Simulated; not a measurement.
# TiRh3, PBE: a self-consistent calculation at fixed positions

Program: an electronic-structure code (development build), plane waves with its own PAW datasets. The cell matches entry 1537861 of the Crystallography Open Database, at 1.012 times its volume per atom.

## Input

Lengths are in Å, energies in eV and positions fractional. Keys for the starting density, mixing and convergence are left out.

```yaml
crystal:
  lattice:
    - [3.83785549, 0.0, 0.0]
    - [0.0, 3.83785549, 0.0]
    - [0.0, 0.0, 3.83785549]
  atoms:
    - { symbol: Ti, position: [0.0, 0.0, 0.0] }
    - { symbol: Rh, position: [0.0, 0.5, 0.5] }
    - { symbol: Rh, position: [0.5, 0.0, 0.5] }
    - { symbol: Rh, position: [0.5, 0.5, 0.0] }
kpoints:
  mp_grid: { grid: [5, 5, 5], shift: [0.0, 0.0, 0.0] }
magnetization:
  spin_polarized: false
scf:
  occupations: { method: fermi_dirac }
hamiltonian:
  pseudopotentials: { kind: paw }
  xc: pbe
basis:
  ecutwfc: 420
```

## Result

- Free energy: -21710.9152 eV per cell, -5427.7288 eV per atom (its zero depends on the PAW datasets)
- Energy extrapolated to zero smearing: -21710.8608 eV per cell
- Valence electrons: 63
- k-points at the start of the run: 10
- Spin: not polarised

Electrons near each atom are the smooth valence density's integral over a sphere (radii in Å: Ti 1.40, Rh 1.40). The spheres may overlap, only waves up to 11 Å⁻¹ are summed, and the values aren't ionic charges.

| Atom | Electrons |
|---|---|
| Ti 1 | 11.11 |
| Rh 2 | 16.45 |
| Rh 3 | 16.45 |
| Rh 4 | 16.45 |

Long-wave Fourier components of the smooth valence density, as its integral over the cell times exp(-iG·r), in electrons:

| h k l | d, Å | Re | Im |
|---|---|---|---|
| 0 0 1 | 3.838 | -4.06 | 0.00 |
| 0 1 0 | 3.838 | -4.06 | 0.00 |
| 1 0 0 | 3.838 | -4.06 | 0.00 |
| 0 1 1 | 2.714 | -3.09 | 0.00 |
| 0 1 -1 | 2.714 | -3.09 | 0.00 |
| 1 0 1 | 2.714 | -3.09 | 0.00 |
| 1 0 -1 | 2.714 | -3.09 | 0.00 |
| 1 1 0 | 2.714 | -3.09 | 0.00 |
| 1 -1 0 | 2.714 | -3.09 | 0.00 |
| 1 1 1 | 2.216 | 28.4 | 0.00 |
| 1 1 -1 | 2.216 | 28.4 | 0.00 |
| 1 -1 1 | 2.216 | 28.4 | 0.00 |
| 1 -1 -1 | 2.216 | 28.4 | 0.00 |
| 0 0 2 | 1.919 | 23.2 | 0.00 |

This state isn't known to be the ground state.
